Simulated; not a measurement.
# PtO2, a composed functional: a self-consistent calculation at fixed positions

Program: an electronic-structure code (development build), plane waves with its own PAW datasets. The system is an isolated atom, molecule or cluster in a periodic box.

## Input

Lengths are in Å, energies in eV and positions fractional. Keys for the starting density, mixing and convergence are left out.

```yaml
crystal:
  lattice:
    - [13.688086, 0.0, 0.0]
    - [0.0, 13.688086, 0.0]
    - [0.0, 0.0, 13.688086]
  atoms:
    - { symbol: Pt, position: [0.5, 0.5, 0.5] }
    - { symbol: O, position: [0.601424627, 0.5, 0.570361359] }
    - { symbol: O, position: [0.398575373, 0.5, 0.570361359] }
kpoints:
  mp_grid: { grid: [1, 1, 1], shift: [0.0, 0.0, 0.0] }
magnetization:
  spin_polarized: false
scf:
  occupations: { method: fermi_dirac }
  lower_state_search: "off"
hamiltonian:
  pseudopotentials: { kind: paw }
  xc: { exchange: rpbe, correlation: lyp }
basis:
  ecutwfc: 420
```

## Result

- Free energy: -13655.6299 eV per cell, -4551.8766 eV per atom (its zero depends on the PAW datasets)
- Energy extrapolated to zero smearing: -13655.5199 eV per cell
- Valence electrons: 30
- k-points at the start of the run: 1
- Spin: not polarised

Electrons near each atom are the smooth valence density's integral over a sphere (radii in Å: Pt 1.40, O 0.95). The spheres may overlap, only waves up to 11 Å⁻¹ are summed, and the values aren't ionic charges.

| Atom | Electrons |
|---|---|
| Pt 1 | 17.86 |
| O 2 | 5.64 |
| O 3 | 5.64 |

Long-wave Fourier components of the smooth valence density, as its integral over the cell times exp(-iG·r), in electrons:

| h k l | d, Å | Re | Im |
|---|---|---|---|
| 0 0 1 | 13.688 | -28.1 | 5.19 |
| 0 1 0 | 13.688 | -29.3 | 0.00 |
| 1 0 0 | 13.688 | -26.9 | 0.00 |
| 0 1 1 | 9.679 | 27.4 | -5.10 |
| 0 1 -1 | 9.679 | 27.4 | 5.10 |
| 1 0 1 | 9.679 | 25.3 | -4.09 |
| 1 0 -1 | 9.679 | 25.3 | 4.09 |
| 1 1 0 | 9.679 | 26.2 | 0.00 |
| 1 -1 0 | 9.679 | 26.2 | 0.00 |
| 1 1 1 | 7.903 | -24.7 | 4.02 |
| 1 1 -1 | 7.903 | -24.7 | -4.02 |
| 1 -1 1 | 7.903 | -24.7 | 4.02 |
| 1 -1 -1 | 7.903 | -24.7 | -4.02 |
| 0 0 2 | 6.844 | 23.1 | -8.89 |

This state isn't known to be the ground state.
